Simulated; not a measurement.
# Os2Ga4, r2SCAN: a self-consistent calculation at fixed positions

Program: an electronic-structure code (development build), plane waves with its own PAW datasets. The cell matches entry 1522721 of the Crystallography Open Database, at 1.021 times its volume per atom.

## Input

Lengths are in Å, energies in eV and positions fractional. Keys for the starting density, mixing and convergence are left out.

```yaml
crystal:
  lattice:
    - [0.0, 4.772892, 0.0]
    - [0.0, -2.386446, 4.403848]
    - [4.149596, 2.386446, 0.0]
  atoms:
    - { symbol: Os, position: [0.0, 0.0, 0.0] }
    - { symbol: Os, position: [0.25, 0.5, 0.5] }
    - { symbol: Ga, position: [0.67, 0.0, 0.66] }
    - { symbol: Ga, position: [0.33, 0.0, 0.34] }
    - { symbol: Ga, position: [0.58, 0.5, 0.84] }
    - { symbol: Ga, position: [0.92, 0.5, 0.16] }
kpoints:
  mp_grid: { grid: [5, 4, 4], shift: [0.5, 0.5, 0.0] }
magnetization:
  spin_polarized: false
scf:
  occupations: { method: fermi_dirac, width: 0.0526 }
  lower_state_search: "off"
hamiltonian:
  pseudopotentials: { kind: paw }
  xc: r2scan
basis:
  ecutwfc: 500
```

## Result

- Free energy: -37957.4976 eV per cell, -6326.2496 eV per atom (its zero depends on the PAW datasets)
- Energy extrapolated to zero smearing: -37957.4976 eV per cell
- Valence electrons: 84
- k-points at the start of the run: 40
- Spin: not polarised

Electrons near each atom are the smooth valence density's integral over a sphere (radii in Å: Os 1.40, Ga 1.40). The spheres may overlap, only waves up to 11 Å⁻¹ are summed, and the values aren't ionic charges.

| Atom | Electrons |
|---|---|
| Os 1 | 14.93 |
| Os 2 | 14.93 |
| Ga 3 | 12.43 |
| Ga 4 | 12.43 |
| Ga 5 | 12.43 |
| Ga 6 | 12.43 |

Long-wave Fourier components of the smooth valence density, as its integral over the cell times exp(-iG·r), in electrons:

| h k l | d, Å | Re | Im |
|---|---|---|---|
| 1 0 0 | 3.745 | 1.31 | -1.31 |
| 1 0 1 | 3.745 | 1.31 | 1.31 |
| 1 -1 0 | 3.745 | 1.31 | 1.31 |
| 1 -1 1 | 3.745 | 1.31 | -1.31 |
| 0 1 1 | 3.020 | -1.13 | 0.00 |
| 0 1 -1 | 3.020 | -1.13 | 0.00 |
| 1 1 0 | 2.394 | -0.74 | -0.74 |
| 1 1 1 | 2.394 | -0.74 | 0.74 |
| 1 -2 0 | 2.394 | -0.74 | 0.74 |
| 1 -2 1 | 2.394 | -0.74 | -0.74 |
| 1 0 2 | 2.310 | 21.9 | -21.9 |
| 1 0 -1 | 2.310 | 21.9 | 21.9 |
| 1 -1 2 | 2.310 | 21.9 | 21.9 |
| 1 -1 -1 | 2.310 | 21.9 | -21.9 |

This state isn't known to be the ground state.
